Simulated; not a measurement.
# Ag4Sr4O2, PBE: a self-consistent calculation at fixed positions

Program: an electronic-structure code (development build), plane waves with its own PAW datasets. The cell is a known structure type with other elements put in, then strained and with its atoms displaced. It was generated, and needn't be a real material.

## Input

Lengths are in Å, energies in eV and positions fractional. Keys for the starting density, mixing and convergence are left out.

```yaml
crystal:
  lattice:
    - [-0.015514, -0.055245, 5.781655]
    - [6.681978, 0.02565, -0.01776]
    - [3.371161, 5.777388, -2.954976]
  atoms:
    - { symbol: Ag, position: [0.828447, 0.301295, 0.696298] }
    - { symbol: Ag, position: [0.15761, 0.727614, 0.31745] }
    - { symbol: Ag, position: [0.647895, 0.00164, 0.281114] }
    - { symbol: Ag, position: [0.323144, 0.999767, 0.697662] }
    - { symbol: Sr, position: [0.587583, 0.580376, 0.164871] }
    - { symbol: Sr, position: [0.401959, 0.437176, 0.797998] }
    - { symbol: Sr, position: [0.894798, 0.74811, 0.821032] }
    - { symbol: Sr, position: [0.093366, 0.240589, 0.137824] }
    - { symbol: O, position: [0.263708, 0.511061, 0.981358] }
    - { symbol: O, position: [0.761659, 0.491149, 0.023721] }
kpoints:
  mp_grid: { grid: [4, 3, 3], shift: [0.0, 0.5, 0.5] }
magnetization:
  spin_polarized: false
scf:
  occupations: { method: fermi_dirac }
  lower_state_search: "off"
hamiltonian:
  pseudopotentials: { kind: paw }
  xc: pbe
basis:
  ecutwfc: 420
```

## Result

- Free energy: -45674.0015 eV per cell, -4567.4002 eV per atom (its zero depends on the PAW datasets)
- Energy extrapolated to zero smearing: -45673.9785 eV per cell
- Valence electrons: 128
- k-points at the start of the run: 19
- Spin: not polarised

Electrons near each atom are the smooth valence density's integral over a sphere (radii in Å: Ag 1.40, Sr 1.40, O 0.95). The spheres may overlap, only waves up to 11 Å⁻¹ are summed, and the values aren't ionic charges.

| Atom | Electrons |
|---|---|
| Ag 1 | 18.07 |
| Ag 2 | 18.04 |
| Ag 3 | 18.02 |
| Ag 4 | 18.01 |
| Sr 5 | 8.75 |
| Sr 6 | 8.50 |
| Sr 7 | 8.46 |
| Sr 8 | 8.48 |
| O 9 | 5.92 |
| O 10 | 5.91 |

Long-wave Fourier components of the smooth valence density, as its integral over the cell times exp(-iG·r), in electrons:

| h k l | d, Å | Re | Im |
|---|---|---|---|
| 0 1 1 | 5.793 | 0.68 | -6.84 |
| 0 1 0 | 5.755 | 1.09 | 1.44 |
| 0 0 1 | 5.736 | 4.67 | 1.56 |
| 1 0 -1 | 5.203 | -2.97 | 1.05 |
| 1 0 0 | 5.123 | -0.80 | -0.76 |
| 1 -1 -1 | 4.383 | 1.45 | 3.25 |
| 1 1 0 | 4.361 | 6.34 | -3.27 |
| 1 -1 -2 | 3.516 | 23.4 | 5.66 |
| 1 1 -1 | 3.487 | -27.6 | -2.19 |
| 1 1 1 | 3.456 | 19.1 | 0.36 |
| 1 -1 0 | 3.450 | -24.0 | -3.95 |
| 0 2 1 | 3.341 | -10.8 | -1.46 |
| 0 1 2 | 3.330 | -46.1 | -1.30 |
| 0 1 -1 | 3.308 | -37.6 | 1.94 |

This state isn't known to be the ground state.
